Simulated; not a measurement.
# Bi2, r2SCAN: a self-consistent calculation at fixed positions

Program: an electronic-structure code (development build), plane waves with its own PAW datasets. The cell is a known structure type with other elements put in, at an estimated volume. It was generated, and needn't be a real material.

## Input

Lengths are in Å, energies in eV and positions fractional. Keys for the starting density, mixing and convergence are left out.

```yaml
crystal:
  lattice:
    - [1.757219, 3.043592, 0.0]
    - [-1.757219, 3.043592, 0.0]
    - [0.0, 0.0, 5.617335]
  atoms:
    - { symbol: Bi, position: [0.3333, 0.3334, 0.25] }
    - { symbol: Bi, position: [0.6666, 0.6667, 0.75] }
kpoints:
  mp_grid: { grid: [6, 6, 3], shift: [0.0, 0.0, 0.0] }
magnetization:
  spin_polarized: false
scf:
  occupations: { method: fermi_dirac }
  lower_state_search: "off"
hamiltonian:
  pseudopotentials: { kind: paw }
  xc: r2scan
basis:
  ecutwfc: 500
```

## Result

- Free energy: -24821.5959 eV per cell, -12410.7980 eV per atom (its zero depends on the PAW datasets)
- Energy extrapolated to zero smearing: -24821.5770 eV per cell
- Valence electrons: 30
- k-points at the start of the run: 26
- Spin: not polarised

Electrons near each atom are the smooth valence density's integral over a sphere (radii in Å: Bi 1.40). The spheres may overlap, only waves up to 11 Å⁻¹ are summed, and the values aren't ionic charges.

| Atom | Electrons |
|---|---|
| Bi 1 | 12.76 |
| Bi 2 | 12.76 |

Long-wave Fourier components of the smooth valence density, as its integral over the cell times exp(-iG·r), in electrons:

| h k l | d, Å | Re | Im |
|---|---|---|---|
| 0 1 0 | 3.044 | -7.96 | 0.00 |
| 1 0 0 | 3.044 | -7.96 | 0.00 |
| 1 1 0 | 3.044 | -7.95 | 0.00 |
| 0 0 2 | 2.809 | -14.6 | 0.00 |
| 0 1 1 | 2.676 | -11.9 | 0.00 |
| 0 1 -1 | 2.676 | 11.9 | 0.00 |
| 1 0 1 | 2.676 | -11.9 | 0.00 |
| 1 0 -1 | 2.676 | 11.9 | 0.00 |
| 1 1 1 | 2.676 | 11.9 | 0.00 |
| 1 1 -1 | 2.676 | -11.9 | 0.00 |
| 0 1 2 | 2.064 | 4.62 | 0.00 |
| 0 1 -2 | 2.064 | 4.62 | 0.00 |
| 1 0 2 | 2.064 | 4.62 | 0.00 |
| 1 0 -2 | 2.064 | 4.62 | 0.00 |

This state isn't known to be the ground state.
